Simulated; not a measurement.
# Y3Rb3S6, PBE: a self-consistent calculation at fixed positions

Program: an electronic-structure code (development build), plane waves with its own PAW datasets. The cell is a slab in vacuum. It was generated, and needn't be a real material.

## Input

Lengths are in Å, energies in eV and positions fractional. Keys for the starting density, mixing and convergence are left out.

```yaml
crystal:
  lattice:
    - [3.997327, 0.0, 0.0]
    - [-1.943868, 3.494746, 0.0]
    - [0.0, 0.0, 38.29049755]
  atoms:
    - { symbol: "Y", position: [0.211593, 0.702868, 0.38279439] }
    - { symbol: "Y", position: [0.956448, 0.178403, 0.58284919] }
    - { symbol: "Y", position: [0.725944, 0.578965, 0.77801281] }
    - { symbol: Rb, position: [0.812295, 0.051683, 0.28739684] }
    - { symbol: Rb, position: [0.555298, 0.412177, 0.48230776] }
    - { symbol: Rb, position: [0.287385, 0.772329, 0.68478589] }
    - { symbol: S, position: [0.229479, 0.887417, 0.22198719] }
    - { symbol: S, position: [0.015387, 0.178586, 0.42249012] }
    - { symbol: S, position: [0.576754, 0.458717, 0.61774645] }
    - { symbol: S, position: [0.65696, 0.516985, 0.33897011] }
    - { symbol: S, position: [0.271018, 0.792056, 0.54402516] }
    - { symbol: S, position: [0.983796, 0.181156, 0.73460393] }
kpoints:
  mp_grid: { grid: [5, 5, 1], shift: [0.5, 0.5, 0.0] }
magnetization:
  spin_polarized: false
scf:
  occupations: { method: fermi_dirac }
  lower_state_search: "off"
hamiltonian:
  pseudopotentials: { kind: paw }
  xc: pbe
efield:
  axis: 3
  dipole_correction: true
basis:
  ecutwfc: 420
```

## Result

- Free energy: -26774.6701 eV per cell, -2231.2225 eV per atom (its zero depends on the PAW datasets)
- Energy extrapolated to zero smearing: -26774.5506 eV per cell
- Valence electrons: 96
- k-points at the start of the run: 13
- Spin: not polarised

Electrons near each atom are the smooth valence density's integral over a sphere (radii in Å: Y 1.40, Rb 1.40, S 1.32). The spheres may overlap, only waves up to 11 Å⁻¹ are summed, and the values aren't ionic charges.

| Atom | Electrons |
|---|---|
| Y 1 | 8.94 |
| Y 2 | 8.91 |
| Y 3 | 8.70 |
| Rb 4 | 7.54 |
| Rb 5 | 7.50 |
| Rb 6 | 7.53 |
| S 7 | 4.82 |
| S 8 | 5.46 |
| S 9 | 5.45 |
| S 10 | 5.42 |
| S 11 | 5.41 |
| S 12 | 5.38 |

Long-wave Fourier components of the smooth valence density, as its integral over the cell times exp(-iG·r), in electrons:

| h k l | d, Å | Re | Im |
|---|---|---|---|
| 0 0 1 | 38.291 | -48.3 | 5.23 |
| 0 0 2 | 19.145 | -13.8 | 2.58 |
| 0 0 3 | 12.764 | 9.77 | -4.09 |
| 0 0 4 | 9.573 | 5.31 | -7.69 |
| 0 0 5 | 7.658 | 10.5 | 10.7 |
| 0 0 6 | 6.382 | -14.3 | -1.23 |
| 0 0 7 | 5.470 | -0.85 | -2.21 |
| 0 0 8 | 4.786 | 1.33 | 0.66 |
| 0 0 9 | 4.255 | 1.01 | -7.12 |
| 0 0 10 | 3.829 | 10.9 | 13.7 |
| 0 1 0 | 3.495 | -3.67 | 2.68 |
| 1 0 0 | 3.493 | 4.31 | 0.86 |
| 0 0 11 | 3.481 | -11.4 | -7.72 |
| 0 1 1 | 3.480 | 4.47 | -4.24 |

This state isn't known to be the ground state.
